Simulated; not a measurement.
# Be2C, PBE: a self-consistent calculation at fixed positions

Program: an electronic-structure code (development build), plane waves with its own PAW datasets. The cell matches entry 9009053 of the Crystallography Open Database, at 1.001 times its volume per atom.

## Input

Lengths are in Å, energies in eV and positions fractional. Keys for the starting density, mixing and convergence are left out.

```yaml
crystal:
  lattice:
    - [0.0, 2.165585, 2.165585]
    - [2.165585, 0.0, 2.165585]
    - [2.165585, 2.165585, 0.0]
  atoms:
    - { symbol: Be, position: [0.25, 0.25, 0.25] }
    - { symbol: Be, position: [0.75, 0.75, 0.75] }
    - { symbol: C, position: [0.0, 0.0, 0.0] }
kpoints:
  mp_grid: { grid: [7, 7, 7], shift: [0.0, 0.0, 0.0] }
magnetization:
  spin_polarized: false
scf:
  occupations: { method: fermi_dirac }
  lower_state_search: "off"
hamiltonian:
  pseudopotentials: { kind: paw }
  xc: pbe
basis:
  ecutwfc: 420
```

## Result

- Free energy: -437.1706 eV per cell, -145.7235 eV per atom (its zero depends on the PAW datasets)
- Energy extrapolated to zero smearing: -437.1706 eV per cell
- Valence electrons: 8
- k-points at the start of the run: 20
- Spin: not polarised

Electrons near each atom are the smooth valence density's integral over a sphere (radii in Å: Be 1.31, C 1.06). The spheres may overlap, only waves up to 11 Å⁻¹ are summed, and the values aren't ionic charges.

| Atom | Electrons |
|---|---|
| Be 1 | 3.14 |
| Be 2 | 3.14 |
| C 3 | 4.17 |

Long-wave Fourier components of the smooth valence density, as its integral over the cell times exp(-iG·r), in electrons:

| h k l | d, Å | Re | Im |
|---|---|---|---|
| 0 0 1 | 2.501 | 2.00 | 0.00 |
| 0 1 0 | 2.501 | 2.00 | 0.00 |
| 1 0 0 | 2.501 | 2.00 | 0.00 |
| 1 1 1 | 2.501 | 2.00 | 0.00 |
| 0 1 1 | 2.166 | 1.16 | 0.00 |
| 1 0 1 | 2.166 | 1.16 | 0.00 |
| 1 1 0 | 2.166 | 1.16 | 0.00 |
| 0 1 -1 | 1.531 | 0.36 | 0.00 |
| 1 0 -1 | 1.531 | 0.36 | 0.00 |
| 1 1 2 | 1.531 | 0.36 | 0.00 |
| 1 2 1 | 1.531 | 0.36 | 0.00 |
| 1 -1 0 | 1.531 | 0.36 | 0.00 |
| 2 1 1 | 1.531 | 0.36 | 0.00 |
| 0 1 2 | 1.306 | 0.15 | 0.00 |

This state isn't known to be the ground state.
